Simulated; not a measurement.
# Ta5Sn4, BLYP: a self-consistent calculation at fixed positions

Program: an electronic-structure code (development build), plane waves with its own PAW datasets. The cell is a known structure type with other elements put in, at an estimated volume. It was generated, and needn't be a real material.

## Input

Lengths are in Å, energies in eV and positions fractional. Keys for the starting density, mixing and convergence are left out.

```yaml
crystal:
  lattice:
    - [0.0, 0.0, 3.563207]
    - [5.089591, -5.089591, 1.781604]
    - [5.089591, 5.089591, -1.781604]
  atoms:
    - { symbol: Ta, position: [0.0, 0.0, 0.0] }
    - { symbol: Sn, position: [0.284, 0.7678, 0.3358] }
    - { symbol: Sn, position: [0.0518, 0.6642, 0.7678] }
    - { symbol: Sn, position: [0.716, 0.2322, 0.6642] }
    - { symbol: Sn, position: [0.9482, 0.3358, 0.2322] }
    - { symbol: Ta, position: [0.3682, 0.9368, 0.6732] }
    - { symbol: Ta, position: [0.305, 0.3268, 0.9368] }
    - { symbol: Ta, position: [0.6318, 0.0632, 0.3268] }
    - { symbol: Ta, position: [0.695, 0.6732, 0.0632] }
kpoints:
  mp_grid: { grid: [5, 3, 3], shift: [0.0, 0.0, 0.0] }
magnetization:
  spin_polarized: false
scf:
  occupations: { method: fermi_dirac, width: 0.0776 }
  lower_state_search: "off"
hamiltonian:
  pseudopotentials: { kind: paw }
  xc: blyp
basis:
  ecutwfc: 420
```

## Result

- Free energy: -73938.9414 eV per cell, -8215.4379 eV per atom (its zero depends on the PAW datasets)
- Energy extrapolated to zero smearing: -73938.8632 eV per cell
- Valence electrons: 121
- k-points at the start of the run: 23
- Spin: not polarised

Electrons near each atom are the smooth valence density's integral over a sphere (radii in Å: Ta 1.40, Sn 1.40). The spheres may overlap, only waves up to 11 Å⁻¹ are summed, and the values aren't ionic charges.

| Atom | Electrons |
|---|---|
| Ta 1 | 11.29 |
| Sn 2 | 12.69 |
| Sn 3 | 12.69 |
| Sn 4 | 12.69 |
| Sn 5 | 12.69 |
| Ta 6 | 11.32 |
| Ta 7 | 11.32 |
| Ta 8 | 11.32 |
| Ta 9 | 11.32 |

Long-wave Fourier components of the smooth valence density, as its integral over the cell times exp(-iG·r), in electrons:

| h k l | d, Å | Re | Im |
|---|---|---|---|
| 0 0 1 | 7.198 | 11.8 | 0.00 |
| 0 1 0 | 7.198 | 11.8 | 0.00 |
| 0 1 1 | 5.090 | -9.71 | 0.00 |
| 0 1 -1 | 5.090 | -9.71 | 0.00 |
| 0 0 2 | 3.599 | -17.2 | 0.00 |
| 0 2 0 | 3.599 | -17.2 | 0.00 |
| 1 0 -1 | 3.363 | 5.48 | 0.00 |
| 1 1 0 | 3.363 | 5.48 | 0.00 |
| 1 1 -1 | 3.363 | 5.48 | 0.00 |
| 1 0 0 | 3.363 | 5.48 | 0.00 |
| 0 1 2 | 3.219 | -2.13 | 0.00 |
| 0 1 -2 | 3.219 | 7.80 | 0.00 |
| 0 2 1 | 3.219 | 7.79 | 0.00 |
| 0 2 -1 | 3.219 | -2.13 | 0.00 |

This state isn't known to be the ground state.
